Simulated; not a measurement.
# CH4, a composed functional: a self-consistent calculation at fixed positions

Program: an electronic-structure code (development build), plane waves with its own PAW datasets. The system is an isolated atom, molecule or cluster in a periodic box.

## Input

Lengths are in Å, energies in eV and positions fractional. Keys for the starting density, mixing and convergence are left out.

```yaml
crystal:
  lattice:
    - [9.035174, 0.0, 0.0]
    - [0.0, 9.152158, 0.0]
    - [0.0, 0.0, 9.207397]
  atoms:
    - { symbol: C, position: [0.504214699, 0.518542847, 0.492133984] }
    - { symbol: H, position: [0.552658487, 0.531346673, 0.593547177] }
    - { symbol: H, position: [0.414200365, 0.59109398, 0.474838292] }
    - { symbol: H, position: [0.470267493, 0.40890602, 0.459936897] }
    - { symbol: H, position: [0.585799635, 0.548676621, 0.406452823] }
kpoints:
  mp_grid: { grid: [1, 1, 1], shift: [0.0, 0.0, 0.0] }
magnetization:
  spin_polarized: false
scf:
  occupations: { method: fixed }
  lower_state_search: "off"
hamiltonian:
  pseudopotentials: { kind: paw }
  xc: { exchange: r2scan, correlation: pbe }
basis:
  ecutwfc: 500
```

## Result

- Free energy: -317.1173 eV per cell, -63.4235 eV per atom (its zero depends on the PAW datasets)
- Valence electrons: 8
- k-points at the start of the run: 1
- Spin: not polarised

Electrons near each atom are the smooth valence density's integral over a sphere (radii in Å: C 1.06, H 0.66). The spheres may overlap, only waves up to 11 Å⁻¹ are summed, and the values aren't ionic charges.

| Atom | Electrons |
|---|---|
| C 1 | 4.68 |
| H 2 | 0.94 |
| H 3 | 0.92 |
| H 4 | 0.88 |
| H 5 | 0.85 |

Long-wave Fourier components of the smooth valence density, as its integral over the cell times exp(-iG·r), in electrons:

| h k l | d, Å | Re | Im |
|---|---|---|---|
| 0 0 1 | 9.207 | -7.26 | -0.57 |
| 0 1 0 | 9.152 | -7.22 | 0.91 |
| 1 0 0 | 9.035 | -7.26 | 0.23 |
| 0 1 1 | 6.491 | 6.59 | -0.33 |
| 0 1 -1 | 6.491 | 6.51 | -1.28 |
| 1 0 1 | 6.449 | 6.60 | 0.36 |
| 1 0 -1 | 6.449 | 6.60 | -0.59 |
| 1 1 0 | 6.430 | 6.52 | -1.04 |
| 1 -1 0 | 6.430 | 6.61 | 0.48 |
| 1 1 1 | 5.272 | -5.97 | 0.48 |
| 1 1 -1 | 5.272 | -5.93 | 1.22 |
| 1 -1 1 | 5.272 | -5.97 | -0.92 |
| 1 -1 -1 | 5.272 | -6.00 | -0.08 |
| 0 0 2 | 4.604 | 5.42 | 0.95 |

This state isn't known to be the ground state.
